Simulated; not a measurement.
# F6MgPd, r2SCAN: a self-consistent calculation at fixed positions

Program: an electronic-structure code (development build), plane waves with its own PAW datasets. The cell is strained, with displaced atoms. It was generated, and needn't be a real material.

## Input

Lengths are in Å, energies in eV and positions fractional. Keys for the starting density, mixing and convergence are left out.

```yaml
crystal:
  lattice:
    - [2.523604, 4.395471, -0.028126]
    - [-2.516133, 4.391158, -0.004401]
    - [-0.023897, -2.94582, 4.545517]
  atoms:
    - { symbol: F, position: [0.235883, 0.625062, 0.753124] }
    - { symbol: F, position: [0.910455, 0.240983, 0.77632] }
    - { symbol: F, position: [0.637627, 0.923353, 0.77837] }
    - { symbol: F, position: [0.732645, 0.380732, 0.227288] }
    - { symbol: F, position: [0.08665, 0.730913, 0.187983] }
    - { symbol: F, position: [0.372186, 0.099193, 0.237231] }
    - { symbol: Mg, position: [0.471639, 0.495899, 0.490019] }
    - { symbol: Pd, position: [0.003609, 0.996582, 0.008943] }
kpoints:
  mp_grid: { grid: [4, 4, 4], shift: [0.5, 0.0, 0.5] }
magnetization:
  spin_polarized: false
scf:
  occupations: { method: fermi_dirac, width: 0.0109 }
  lower_state_search: "off"
hamiltonian:
  pseudopotentials: { kind: paw }
  xc: r2scan
basis:
  ecutwfc: 500
```

## Result

- Free energy: -13771.2344 eV per cell, -1721.4043 eV per atom (its zero depends on the PAW datasets)
- Energy extrapolated to zero smearing: -13771.2344 eV per cell
- Valence electrons: 70
- k-points at the start of the run: 32
- Spin: not polarised

Electrons near each atom are the smooth valence density's integral over a sphere (radii in Å: F 0.96, Mg 1.40, Pd 1.40). The spheres may overlap, only waves up to 11 Å⁻¹ are summed, and the values aren't ionic charges.

| Atom | Electrons |
|---|---|
| F 1 | 6.75 |
| F 2 | 6.74 |
| F 3 | 6.80 |
| F 4 | 6.72 |
| F 5 | 6.82 |
| F 6 | 6.79 |
| Mg 7 | 9.28 |
| Pd 8 | 18.66 |

Long-wave Fourier components of the smooth valence density, as the integral over the cell of the density times exp(-iG·r), in electrons:

| h k l | d, Å | Re | Im |
|---|---|---|---|
| 0 0 1 | 4.534 | 12.2 | -0.92 |
| 1 1 -1 | 4.190 | 8.64 | -0.20 |
| 0 1 0 | 4.165 | 7.02 | -0.59 |
| 1 0 0 | 4.150 | 8.00 | -1.35 |
| 1 0 -1 | 3.699 | 24.9 | 0.05 |
| 1 1 0 | 3.678 | 23.0 | 3.96 |
| 0 1 -1 | 3.668 | 23.8 | 0.24 |
| 1 1 -2 | 2.699 | 12.3 | 3.06 |
| 0 1 1 | 2.689 | 14.7 | 2.33 |
| 1 0 1 | 2.670 | 15.6 | 2.76 |
| 2 1 -1 | 2.534 | -0.67 | 2.36 |
| 1 2 -1 | 2.530 | 4.56 | 1.80 |
| 1 -1 0 | 2.520 | 2.34 | 0.11 |
| 1 0 -2 | 2.323 | 4.92 | 1.95 |

This state isn't known to be the ground state.
